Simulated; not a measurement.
# In8, PBE: a self-consistent calculation at fixed positions

Program: an electronic-structure code (development build), plane waves with its own PAW datasets. The cell is a slab in vacuum. It was generated, and needn't be a real material.

## Input

Lengths are in Å, energies in eV and positions fractional. Keys for the starting density, mixing and convergence are left out.

```yaml
crystal:
  lattice:
    - [4.825357, 0.0, 0.0]
    - [-2.332304, -4.289359, 0.0]
    - [0.0, 0.0, 25.05215956]
  atoms:
    - { symbol: In, position: [0.766043, 0.210086, 0.42826181] }
    - { symbol: In, position: [0.834849, 0.255037, 0.62964427] }
    - { symbol: In, position: [0.652366, 0.353557, 0.33929211] }
    - { symbol: In, position: [0.585846, 0.309512, 0.52806057] }
    - { symbol: In, position: [0.107432, 0.802797, 0.46283796] }
    - { symbol: In, position: [0.157389, 0.875847, 0.66070789] }
    - { symbol: In, position: [0.317741, 0.641316, 0.36926842] }
    - { symbol: In, position: [0.312791, 0.726708, 0.56183381] }
kpoints:
  mp_grid: { grid: [4, 4, 1], shift: [0.5, 0.0, 0.0] }
magnetization:
  spin_polarized: false
scf:
  occupations: { method: fermi_dirac }
  lower_state_search: "off"
hamiltonian:
  pseudopotentials: { kind: paw }
  xc: pbe
efield:
  axis: 3
  dipole_correction: true
basis:
  ecutwfc: 420
```

## Result

- Free energy: -44778.2655 eV per cell, -5597.2832 eV per atom (its zero depends on the PAW datasets)
- Energy extrapolated to zero smearing: -44778.1960 eV per cell
- Valence electrons: 104
- k-points at the start of the run: 8
- Spin: not polarised

Electrons near each atom are the smooth valence density's integral over a sphere (radii in Å: In 1.40). The spheres may overlap, only waves up to 11 Å⁻¹ are summed, and the values aren't ionic charges.

| Atom | Electrons |
|---|---|
| In 1 | 11.73 |
| In 2 | 11.51 |
| In 3 | 11.58 |
| In 4 | 11.62 |
| In 5 | 11.62 |
| In 6 | 11.45 |
| In 7 | 11.56 |
| In 8 | 11.62 |

Long-wave Fourier components of the smooth valence density, as its integral over the cell times exp(-iG·r), in electrons:

| h k l | d, Å | Re | Im |
|---|---|---|---|
| 0 0 1 | 25.052 | -80.0 | -1.51 |
| 0 0 2 | 12.526 | 27.1 | 2.33 |
| 0 0 3 | 8.351 | 15.4 | -2.16 |
| 0 0 4 | 6.263 | -23.4 | 1.15 |
| 0 0 5 | 5.010 | 4.89 | 0.28 |
| 0 1 0 | 4.289 | -4.80 | -2.73 |
| 1 0 0 | 4.239 | -2.81 | -1.01 |
| 0 1 1 | 4.228 | -0.29 | 13.5 |
| 0 1 -1 | 4.228 | 7.02 | -10.4 |
| 1 0 1 | 4.180 | 9.01 | 11.4 |
| 1 0 -1 | 4.180 | -3.33 | -9.52 |
| 0 0 6 | 4.175 | 13.4 | -1.72 |
| 1 -1 0 | 4.172 | -39.1 | -15.4 |
| 1 -1 1 | 4.115 | 33.4 | 10.4 |

This state isn't known to be the ground state.
